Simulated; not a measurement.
# La6In2, PBE: a self-consistent calculation at fixed positions

Program: an electronic-structure code (development build), plane waves with its own PAW datasets. The cell is strained, with displaced atoms. It was generated, and needn't be a real material.

## Input

Lengths are in Å, energies in eV and positions fractional. Keys for the starting density, mixing and convergence are left out.

```yaml
crystal:
  lattice:
    - [5.258269, 0.095841, -5.109483]
    - [0.043654, 5.265049, -0.052187]
    - [5.241471, -0.008533, 5.092684]
  atoms:
    - { symbol: La, position: [0.207431, 0.473667, 0.743928] }
    - { symbol: La, position: [0.751664, 0.431701, 0.236775] }
    - { symbol: La, position: [0.020182, 0.02762, 0.484298] }
    - { symbol: La, position: [0.504628, 0.021363, 0.990072] }
    - { symbol: La, position: [0.231936, 0.530529, 0.256186] }
    - { symbol: La, position: [0.767446, 0.520542, 0.735509] }
    - { symbol: In, position: [0.006067, 0.984775, 0.962443] }
    - { symbol: In, position: [0.510522, 0.960552, 0.493922] }
kpoints:
  mp_grid: { grid: [3, 4, 3], shift: [0.5, 0.5, 0.5] }
magnetization:
  spin_polarized: false
scf:
  occupations: { method: fermi_dirac }
  lower_state_search: "off"
hamiltonian:
  pseudopotentials: { kind: paw }
  xc: pbe
basis:
  ecutwfc: 420
```

## Result

- Free energy: -48698.1832 eV per cell, -6087.2729 eV per atom (its zero depends on the PAW datasets)
- Energy extrapolated to zero smearing: -48698.0073 eV per cell
- Valence electrons: 92
- k-points at the start of the run: 18
- Spin: not polarised

Electrons near each atom are the smooth valence density's integral over a sphere (radii in Å: La 1.40, In 1.40). The spheres may overlap, only waves up to 11 Å⁻¹ are summed, and the values aren't ionic charges.

| Atom | Electrons |
|---|---|
| La 1 | 8.29 |
| La 2 | 8.25 |
| La 3 | 8.30 |
| La 4 | 8.21 |
| La 5 | 8.25 |
| La 6 | 8.26 |
| In 7 | 11.46 |
| In 8 | 11.40 |

Long-wave Fourier components of the smooth valence density, as its integral over the cell times exp(-iG·r), in electrons:

| h k l | d, Å | Re | Im |
|---|---|---|---|
| 1 0 0 | 7.327 | 4.52 | -0.24 |
| 0 0 1 | 7.305 | -1.08 | 1.99 |
| 0 1 0 | 5.264 | 6.62 | -0.68 |
| 1 0 1 | 5.249 | 5.65 | 4.22 |
| 1 0 -1 | 5.100 | 6.04 | -3.01 |
| 1 1 0 | 4.329 | -1.16 | -1.95 |
| 0 1 -1 | 4.276 | 1.98 | -2.66 |
| 0 1 1 | 4.265 | -0.79 | -0.42 |
| 1 -1 0 | 4.223 | -4.71 | 1.62 |
| 1 1 1 | 3.748 | 7.87 | -0.33 |
| 1 1 -1 | 3.700 | 7.04 | 8.78 |
| 1 -1 1 | 3.687 | 7.08 | -0.12 |
| 2 0 0 | 3.663 | 7.94 | -6.12 |
| 0 0 2 | 3.652 | 6.22 | 4.55 |

This state isn't known to be the ground state.
